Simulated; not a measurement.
# Bi4Zn2Na8, a composed functional: a self-consistent calculation at fixed positions

Program: an electronic-structure code (development build), plane waves with its own PAW datasets. The cell is a known structure type with other elements put in, at an estimated volume. It was generated, and needn't be a real material.

## Input

Lengths are in Å, energies in eV and positions fractional. Keys for the starting density, mixing and convergence are left out.

```yaml
crystal:
  lattice:
    - [2.748931, 4.716268, 0.0]
    - [2.748931, -4.716268, 0.0]
    - [0.0, 0.0, -15.548195]
  atoms:
    - { symbol: Bi, position: [0.23502, 0.89558, 0.6057] }
    - { symbol: Bi, position: [0.76498, 0.10442, 0.1057] }
    - { symbol: Bi, position: [0.89558, 0.23502, 0.3943] }
    - { symbol: Bi, position: [0.10442, 0.76498, 0.8943] }
    - { symbol: Zn, position: [0.1641, 0.8359, 0.75] }
    - { symbol: Zn, position: [0.8359, 0.1641, 0.25] }
    - { symbol: Na, position: [0.8961, 0.2205, 0.605] }
    - { symbol: Na, position: [0.1039, 0.7795, 0.105] }
    - { symbol: Na, position: [0.2205, 0.8961, 0.395] }
    - { symbol: Na, position: [0.7795, 0.1039, 0.895] }
    - { symbol: Na, position: [0.562, 0.562, 0.5] }
    - { symbol: Na, position: [0.438, 0.438, 0.0] }
    - { symbol: Na, position: [0.4917, 0.5083, 0.75] }
    - { symbol: Na, position: [0.5083, 0.4917, 0.25] }
kpoints:
  mp_grid: { grid: [4, 4, 2], shift: [0.5, 0.5, 0.0] }
magnetization:
  spin_polarized: false
scf:
  occupations: { method: gaussian, width: 0.0586 }
  lower_state_search: "off"
hamiltonian:
  pseudopotentials: { kind: paw }
  xc: { exchange: pbe, correlation: lyp }
basis:
  ecutwfc: 420
```

## Result

- Free energy: -68063.1669 eV per cell, -4861.6548 eV per atom (its zero depends on the PAW datasets)
- Energy extrapolated to zero smearing: -68063.1669 eV per cell
- Valence electrons: 156
- k-points at the start of the run: 12
- Spin: not polarised

Electrons near each atom are the smooth valence density's integral over a sphere (radii in Å: Bi 1.40, Zn 1.40, Na 1.40). The spheres may overlap, only waves up to 11 Å⁻¹ are summed, and the values aren't ionic charges.

| Atom | Electrons |
|---|---|
| Bi 1 | 13.11 |
| Bi 2 | 13.11 |
| Bi 3 | 13.11 |
| Bi 4 | 13.11 |
| Zn 5 | 11.78 |
| Zn 6 | 11.78 |
| Na 7 | 8.29 |
| Na 8 | 8.29 |
| Na 9 | 8.29 |
| Na 10 | 8.29 |
| Na 11 | 8.20 |
| Na 12 | 8.20 |
| Na 13 | 8.20 |
| Na 14 | 8.20 |

Long-wave Fourier components of the smooth valence density, as its integral over the cell times exp(-iG·r), in electrons:

| h k l | d, Å | Re | Im |
|---|---|---|---|
| 0 0 2 | 7.774 | -1.02 | 0.00 |
| 0 1 0 | 4.750 | 16.4 | 0.00 |
| 1 0 0 | 4.750 | 16.4 | 0.00 |
| 1 -1 0 | 4.716 | -17.3 | 0.00 |
| 0 1 1 | 4.543 | -25.4 | 5.55 |
| 0 1 -1 | 4.543 | 25.4 | 5.55 |
| 1 0 1 | 4.543 | 25.4 | 5.55 |
| 1 0 -1 | 4.543 | -25.4 | 5.55 |
| 1 -1 1 | 4.513 | 22.9 | 0.00 |
| 1 -1 -1 | 4.513 | -22.9 | 0.00 |
| 0 1 2 | 4.053 | -0.80 | -5.45 |
| 0 1 -2 | 4.053 | -0.80 | 5.45 |
| 1 0 2 | 4.053 | -0.80 | 5.45 |
| 1 0 -2 | 4.053 | -0.80 | -5.45 |

This state isn't known to be the ground state.
